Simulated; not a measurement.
# CsHgF3, r2SCAN: a self-consistent calculation at fixed positions

Program: an electronic-structure code (development build), plane waves with its own PAW datasets. The cell is a known structure type with other elements put in, then strained and with its atoms displaced. It was generated, and needn't be a real material.

## Input

Lengths are in Å, energies in eV and positions fractional. Keys for the starting density, mixing and convergence are left out.

```yaml
crystal:
  lattice:
    - [4.557407, -0.079845, 0.031902]
    - [-0.079845, 4.563972, -0.087379]
    - [0.031902, -0.087379, 4.588148]
  atoms:
    - { symbol: Cs, position: [0.002871, 0.997523, 0.018273] }
    - { symbol: Hg, position: [0.484344, 0.501462, 0.504097] }
    - { symbol: F, position: [0.013098, 0.499805, 0.511963] }
    - { symbol: F, position: [0.494717, 0.014611, 0.48387] }
    - { symbol: F, position: [0.493336, 0.479295, 0.98978] }
kpoints:
  mp_grid: { grid: [4, 4, 4], shift: [0.0, 0.0, 0.0] }
magnetization:
  spin_polarized: false
scf:
  occupations: { method: tetrahedron }
  lower_state_search: "off"
hamiltonian:
  pseudopotentials: { kind: paw }
  xc: r2scan
basis:
  ecutwfc: 500
```

## Result

- Free energy: -21945.1938 eV per cell, -4389.0388 eV per atom (its zero depends on the PAW datasets)
- Valence electrons: 50
- k-points at the start of the run: 36
- Spin: not polarised

Electrons near each atom are the smooth valence density's integral over a sphere (radii in Å: Cs 1.40, Hg 1.40, F 0.96). The spheres may overlap, only waves up to 11 Å⁻¹ are summed, and the values aren't ionic charges.

| Atom | Electrons |
|---|---|
| Cs 1 | 6.69 |
| Hg 2 | 18.42 |
| F 3 | 6.70 |
| F 4 | 6.70 |
| F 5 | 6.69 |

Long-wave Fourier components of the smooth valence density, as the integral over the cell of the density times exp(-iG·r), in electrons:

| h k l | d, Å | Re | Im |
|---|---|---|---|
| 0 0 1 | 4.585 | -16.9 | 0.03 |
| 0 1 0 | 4.559 | -16.9 | -1.20 |
| 1 0 0 | 4.555 | -16.9 | -2.66 |
| 0 1 -1 | 3.296 | 11.2 | 1.85 |
| 1 -1 0 | 3.280 | 11.0 | 0.56 |
| 1 0 1 | 3.253 | 11.0 | 1.57 |
| 1 0 -1 | 3.211 | 10.7 | 1.72 |
| 0 1 1 | 3.174 | 10.7 | -2.36 |
| 1 1 0 | 3.168 | 10.5 | 2.91 |
| 1 -1 1 | 2.715 | 6.34 | -1.07 |
| 1 1 -1 | 2.628 | 6.28 | -1.31 |
| 1 -1 -1 | 2.623 | 6.34 | -1.99 |
| 1 1 1 | 2.586 | 6.02 | -0.31 |
| 0 0 2 | 2.293 | 24.4 | 0.03 |

This state isn't known to be the ground state.
